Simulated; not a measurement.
# Be16O15N, r2SCAN: a self-consistent calculation at fixed positions

Program: an electronic-structure code (development build), plane waves with its own PAW datasets. The cell is a crystal's, with a point defect. It was generated, and needn't be a real material.

## Input

Lengths are in Å, energies in eV and positions fractional. Keys for the starting density, mixing and convergence are left out.

```yaml
crystal:
  lattice:
    - [5.43420136, 0.0, 0.0]
    - [-2.71710068, 4.70615643, 0.0]
    - [0.0, 0.0, 8.7762352]
  atoms:
    - { symbol: Be, position: [0.166666667, 0.833333333, 0.0] }
    - { symbol: Be, position: [0.166666667, 0.833333333, 0.5] }
    - { symbol: Be, position: [0.166666667, 0.333333333, 0.0] }
    - { symbol: Be, position: [0.166666667, 0.333333333, 0.5] }
    - { symbol: Be, position: [0.666666667, 0.833333333, 0.0] }
    - { symbol: Be, position: [0.666666667, 0.833333333, 0.5] }
    - { symbol: Be, position: [0.666666667, 0.333333333, 0.0] }
    - { symbol: Be, position: [0.666666667, 0.333333333, 0.5] }
    - { symbol: Be, position: [0.333333333, 0.666666667, 0.25] }
    - { symbol: Be, position: [0.333333333, 0.666666667, 0.75] }
    - { symbol: Be, position: [0.333333333, 0.166666667, 0.25] }
    - { symbol: Be, position: [0.333333333, 0.166666667, 0.75] }
    - { symbol: Be, position: [0.833333333, 0.666666667, 0.25] }
    - { symbol: Be, position: [0.833333333, 0.666666667, 0.75] }
    - { symbol: Be, position: [0.833333333, 0.166666667, 0.25] }
    - { symbol: Be, position: [0.833333333, 0.166666667, 0.75] }
    - { symbol: O, position: [0.166666667, 0.833333333, 0.1895] }
    - { symbol: O, position: [0.166666667, 0.833333333, 0.6895] }
    - { symbol: O, position: [0.166666667, 0.333333333, 0.1895] }
    - { symbol: O, position: [0.166666667, 0.333333333, 0.6895] }
    - { symbol: O, position: [0.666666667, 0.833333333, 0.1895] }
    - { symbol: O, position: [0.666666667, 0.833333333, 0.6895] }
    - { symbol: O, position: [0.666666667, 0.333333333, 0.1895] }
    - { symbol: O, position: [0.666666667, 0.333333333, 0.6895] }
    - { symbol: O, position: [0.333333333, 0.666666667, 0.4395] }
    - { symbol: O, position: [0.333333333, 0.666666667, 0.9395] }
    - { symbol: O, position: [0.333333333, 0.166666667, 0.4395] }
    - { symbol: O, position: [0.333333333, 0.166666667, 0.9395] }
    - { symbol: O, position: [0.833333333, 0.666666667, 0.4395] }
    - { symbol: O, position: [0.833333333, 0.666666667, 0.9395] }
    - { symbol: O, position: [0.833333333, 0.166666667, 0.4395] }
    - { symbol: "N", position: [0.833333333, 0.166666667, 0.9395], spin: 1.0 }
kpoints:
  mp_grid: { grid: [4, 4, 2], shift: [0.0, 0.0, 0.5] }
magnetization:
  spin_polarized: true
scf:
  occupations: { method: fermi_dirac, width: 0.0302 }
hamiltonian:
  pseudopotentials: { kind: paw }
  xc: r2scan
basis:
  ecutwfc: 500
```

## Result

- Free energy: -10456.5593 eV per cell, -326.7675 eV per atom (its zero depends on the PAW datasets)
- Energy extrapolated to zero smearing: -10456.5591 eV per cell
- Valence electrons: 127
- k-points at the start of the run: 16 (the crystal's symmetry wasn't imposed)
- Spin: collinear
- Total spin moment of the cell: about 1.0 μB

Electrons near each atom are the smooth valence density's integral over a sphere (radii in Å: Be 1.31, O 0.95, N 1.02). The spheres may overlap, only waves up to 11 Å⁻¹ are summed, and the values aren't ionic charges. The spin moments are the program's own, from other spheres that don't overlap.

| Atom | Electrons | Spin moment, μB |
|---|---|---|
| Be 1 | 4.28 | 0.00 |
| Be 2 | 4.29 | 0.00 |
| Be 3 | 4.31 | 0.00 |
| Be 4 | 4.29 | 0.00 |
| Be 5 | 4.31 | 0.00 |
| Be 6 | 4.28 | 0.00 |
| Be 7 | 4.24 | 0.02 |
| Be 8 | 4.29 | 0.00 |
| Be 9 | 4.29 | 0.00 |
| Be 10 | 4.28 | 0.00 |
| Be 11 | 4.28 | 0.00 |
| Be 12 | 4.29 | 0.00 |
| Be 13 | 4.29 | 0.00 |
| Be 14 | 4.28 | 0.00 |
| Be 15 | 4.29 | 0.00 |
| Be 16 | 4.23 | 0.02 |
| O 17 | 5.96 | 0.00 |
| O 18 | 5.96 | 0.00 |
| O 19 | 5.95 | 0.02 |
| O 20 | 5.96 | 0.01 |
| O 21 | 5.96 | 0.01 |
| O 22 | 5.95 | 0.04 |
| O 23 | 5.95 | 0.04 |
| O 24 | 5.96 | 0.01 |
| O 25 | 5.96 | 0.00 |
| O 26 | 5.96 | 0.02 |
| O 27 | 5.96 | 0.00 |
| O 28 | 5.96 | 0.01 |
| O 29 | 5.96 | 0.00 |
| O 30 | 5.95 | 0.04 |
| O 31 | 5.96 | 0.00 |
| N 32 | 5.10 | 0.45 |

Long-wave Fourier components of the smooth valence density, as its integral over the cell times exp(-iG·r), in electrons:

| h k l | d, Å | Re | Im |
|---|---|---|---|
| 0 0 1 | 8.776 | -0.89 | -0.36 |
| 0 1 0 | 4.706 | -0.49 | 0.86 |
| 1 0 0 | 4.706 | -0.51 | -0.92 |
| 1 -1 0 | 4.706 | 0.50 | -0.86 |
| 0 0 2 | 4.388 | -0.67 | -0.65 |
| 0 1 1 | 4.147 | -0.70 | 0.58 |
| 0 1 -1 | 4.147 | -0.17 | 1.05 |
| 1 0 1 | 4.147 | -0.14 | -1.03 |
| 1 0 -1 | 4.147 | -0.83 | -0.65 |
| 1 -1 1 | 4.147 | 0.86 | -0.63 |
| 1 -1 -1 | 4.147 | 0.12 | -0.92 |
| 0 1 2 | 3.209 | -0.86 | 0.24 |
| 0 1 -2 | 3.209 | 0.26 | 1.03 |
| 1 0 2 | 3.209 | 0.23 | -1.00 |

This state isn't known to be the ground state.
